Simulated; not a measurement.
# N2Ag2O6, a composed functional: a self-consistent calculation at fixed positions

Program: an electronic-structure code (development build), plane waves with its own PAW datasets. The cell is strained, with displaced atoms. It was generated, and needn't be a real material.

## Input

Lengths are in Å, energies in eV and positions fractional. Keys for the starting density, mixing and convergence are left out.

```yaml
crystal:
  lattice:
    - [2.62019, 4.518899, -0.007996]
    - [-2.612745, 4.5146, -0.060988]
    - [-2.558469, 1.460772, 5.436674]
  atoms:
    - { symbol: "N", position: [0.209101, 0.553418, 0.670091] }
    - { symbol: "N", position: [0.704855, 0.563735, 0.170544] }
    - { symbol: Ag, position: [0.003126, 0.00433, 0.999547] }
    - { symbol: Ag, position: [0.489075, 0.006715, 0.494632] }
    - { symbol: O, position: [0.495775, 0.49043, 0.660546] }
    - { symbol: O, position: [0.00916, 0.844676, 0.658446] }
    - { symbol: O, position: [0.165656, 0.345443, 0.662894] }
    - { symbol: O, position: [0.510905, 0.494019, 0.168389] }
    - { symbol: O, position: [0.646171, 0.837028, 0.155984] }
    - { symbol: O, position: [0.998386, 0.364127, 0.165997] }
kpoints:
  mp_grid: { grid: [4, 5, 4], shift: [0.0, 0.5, 0.5] }
magnetization:
  spin_polarized: false
scf:
  occupations: { method: cold, width: 0.0107 }
  lower_state_search: "off"
hamiltonian:
  pseudopotentials: { kind: paw }
  xc: { exchange: r2scan, correlation: pbesol }
basis:
  ecutwfc: 500
```

## Result

- Free energy: -19402.2331 eV per cell, -1940.2233 eV per atom (its zero depends on the PAW datasets)
- Energy extrapolated to zero smearing: -19402.2331 eV per cell
- Valence electrons: 84
- k-points at the start of the run: 40
- Spin: not polarised

Electrons near each atom are the smooth valence density's integral over a sphere (radii in Å: N 1.02, Ag 1.40, O 0.95). The spheres may overlap, only waves up to 11 Å⁻¹ are summed, and the values aren't ionic charges.

| Atom | Electrons |
|---|---|
| N 1 | 6.24 |
| N 2 | 6.40 |
| Ag 3 | 17.79 |
| Ag 4 | 17.81 |
| O 5 | 5.77 |
| O 6 | 5.84 |
| O 7 | 6.02 |
| O 8 | 6.01 |
| O 9 | 5.97 |
| O 10 | 5.78 |

Long-wave Fourier components of the smooth valence density, as its integral over the cell times exp(-iG·r), in electrons:

| h k l | d, Å | Re | Im |
|---|---|---|---|
| 0 0 1 | 5.473 | -0.25 | -0.66 |
| 1 0 0 | 4.379 | -0.58 | -1.75 |
| 1 1 0 | 4.372 | -0.33 | -0.85 |
| 0 1 1 | 4.333 | 0.60 | 0.99 |
| 0 1 0 | 4.005 | 12.3 | 1.53 |
| 1 0 -1 | 3.950 | 12.1 | 2.07 |
| 1 1 1 | 3.932 | 11.4 | -2.20 |
| 1 1 -1 | 3.061 | 34.4 | -12.9 |
| 1 0 1 | 3.058 | 34.1 | 13.6 |
| 0 1 2 | 3.002 | 35.3 | 12.1 |
| 0 0 2 | 2.737 | 9.71 | -25.8 |
| 0 1 -1 | 2.690 | -0.49 | 0.44 |
| 1 0 -2 | 2.647 | 0.42 | -0.38 |
| 1 1 2 | 2.637 | 0.26 | -1.04 |

This state isn't known to be the ground state.
